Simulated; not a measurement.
# Si4Y2Cl5, a composed functional: a self-consistent calculation at fixed positions

Program: an electronic-structure code (development build), plane waves with its own PAW datasets. The cell is a stack of two films. It was generated, and needn't be a real material.

## Input

Lengths are in Å, energies in eV and positions fractional. Keys for the starting density, mixing and convergence are left out.

```yaml
crystal:
  lattice:
    - [3.908671, -0.072521, -0.011395]
    - [-1.560183, -3.528722, 0.024652]
    - [-0.073544, -0.142047, 25.158315]
  atoms:
    - { symbol: Si, position: [0.499623, 0.522272, 0.03977] }
    - { symbol: Si, position: [0.512533, 0.520614, 0.190889] }
    - { symbol: Si, position: [0.192709, 0.877523, 0.038176] }
    - { symbol: Si, position: [0.175489, 0.856053, 0.194989] }
    - { symbol: "Y", position: [0.828313, 0.215098, 0.11789] }
    - { symbol: "Y", position: [0.83068, 0.180675, 0.272659] }
    - { symbol: Cl, position: [0.264251, 0.497196, 0.384786] }
    - { symbol: Cl, position: [0.722095, 0.97751, 0.525974] }
    - { symbol: Cl, position: [0.259183, 0.482499, 0.655788] }
    - { symbol: Cl, position: [0.737014, 0.973735, 0.792351] }
    - { symbol: Cl, position: [0.2329, 0.500885, 0.935092] }
kpoints:
  mp_grid: { grid: [5, 5, 1], shift: [0.5, 0.0, 0.5] }
magnetization:
  spin_polarized: false
scf:
  occupations: { method: methfessel_paxton, width: 0.0188 }
  lower_state_search: "off"
hamiltonian:
  pseudopotentials: { kind: paw }
  xc: { exchange: r2scan, correlation: pbesol }
basis:
  ecutwfc: 500
```

## Result

- Free energy: -15728.4278 eV per cell, -1429.8571 eV per atom (its zero depends on the PAW datasets)
- Energy extrapolated to zero smearing: -15728.4276 eV per cell
- Valence electrons: 73
- k-points at the start of the run: 13
- Spin: not polarised

Electrons near each atom are the smooth valence density's integral over a sphere (radii in Å: Si 1.40, Y 1.40, Cl 1.28). The spheres may overlap, only waves up to 11 Å⁻¹ are summed, and the values aren't ionic charges.

| Atom | Electrons |
|---|---|
| Si 1 | 3.56 |
| Si 2 | 3.82 |
| Si 3 | 3.54 |
| Si 4 | 3.79 |
| Y 5 | 9.00 |
| Y 6 | 8.70 |
| Cl 7 | 6.03 |
| Cl 8 | 5.82 |
| Cl 9 | 5.81 |
| Cl 10 | 5.83 |
| Cl 11 | 6.02 |

Long-wave Fourier components of the smooth valence density, as its integral over the cell times exp(-iG·r), in electrons:

| h k l | d, Å | Re | Im |
|---|---|---|---|
| 0 0 1 | 25.157 | 9.05 | -15.5 |
| 0 0 2 | 12.578 | -4.53 | -9.07 |
| 0 0 3 | 8.386 | -1.22 | 0.28 |
| 0 0 4 | 6.289 | -0.33 | -2.16 |
| 0 0 5 | 5.031 | -2.13 | 2.18 |
| 0 0 6 | 4.193 | -2.48 | 5.70 |
| 1 0 0 | 3.604 | 2.77 | 3.67 |
| 0 0 7 | 3.594 | -9.76 | 16.2 |
| 1 0 -1 | 3.568 | -3.06 | 4.20 |
| 1 0 1 | 3.567 | 6.78 | -3.98 |
| 0 1 0 | 3.557 | -1.52 | -8.08 |
| 0 1 1 | 3.527 | -9.67 | -2.34 |
| 0 1 -1 | 3.516 | 6.89 | -1.66 |
| 1 0 -2 | 3.466 | -7.87 | -5.55 |

This state isn't known to be the ground state.
